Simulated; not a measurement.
# B2I2O2, r2SCAN: a self-consistent calculation at fixed positions

Program: an electronic-structure code (development build), plane waves with its own PAW datasets. The cell is a known structure type with other elements put in, at an estimated volume, with no exact symmetry. It was generated, and needn't be a real material.

## Input

Lengths are in Å, energies in eV and positions fractional. Keys for the starting density, mixing and convergence are left out.

```yaml
crystal:
  lattice:
    - [3.41427247, -0.00039815, -0.00053452]
    - [-0.00039815, 3.40337313, -0.0042811]
    - [-0.00127209, -0.01019462, 8.12381054]
  atoms:
    - { symbol: B, position: [0.744598, 0.725994, 0.38286] }
    - { symbol: B, position: [0.279699, 0.253559, 0.618547] }
    - { symbol: I, position: [0.246204, 0.264528, 0.17277] }
    - { symbol: I, position: [0.779099, 0.741082, 0.830406] }
    - { symbol: O, position: [0.736401, 0.250677, 0.514874] }
    - { symbol: O, position: [0.227794, 0.775092, 0.487708] }
kpoints:
  mp_grid: { grid: [5, 5, 3], shift: [0.5, 0.5, 0.5] }
magnetization:
  spin_polarized: false
scf:
  occupations: { method: fermi_dirac }
  lower_state_search: "off"
hamiltonian:
  pseudopotentials: { kind: paw }
  xc: r2scan
basis:
  ecutwfc: 500
```

## Result

- Free energy: -16496.9750 eV per cell, -2749.4958 eV per atom (its zero depends on the PAW datasets)
- Energy extrapolated to zero smearing: -16496.9160 eV per cell
- Valence electrons: 52
- k-points at the start of the run: 38
- Spin: not polarised

Electrons near each atom are the smooth valence density's integral over a sphere (radii in Å: B 1.15, I 1.40, O 0.95). The spheres may overlap, only waves up to 11 Å⁻¹ are summed, and the values aren't ionic charges.

| Atom | Electrons |
|---|---|
| B 1 | 2.13 |
| B 2 | 2.17 |
| I 3 | 15.00 |
| I 4 | 14.99 |
| O 5 | 5.58 |
| O 6 | 5.56 |

Long-wave Fourier components of the smooth valence density, as its integral over the cell times exp(-iG·r), in electrons:

| h k l | d, Å | Re | Im |
|---|---|---|---|
| 0 0 1 | 8.124 | -0.47 | -0.04 |
| 0 0 2 | 4.062 | -3.39 | 0.11 |
| 1 0 0 | 3.414 | 2.25 | -0.13 |
| 0 1 0 | 3.403 | -1.17 | -0.05 |
| 1 0 -1 | 3.148 | 18.4 | -1.19 |
| 1 0 1 | 3.147 | -16.4 | 1.31 |
| 0 1 -1 | 3.142 | 14.7 | -0.12 |
| 0 1 1 | 3.136 | -17.2 | 0.63 |
| 0 0 3 | 2.708 | -24.9 | 0.73 |
| 1 0 -2 | 2.614 | 14.1 | -1.05 |
| 1 0 2 | 2.613 | -15.6 | 1.83 |
| 0 1 -2 | 2.612 | 19.0 | 0.01 |
| 0 1 2 | 2.606 | -16.3 | 0.52 |
| 1 -1 0 | 2.411 | 10.0 | -2.62 |

This state isn't known to be the ground state.
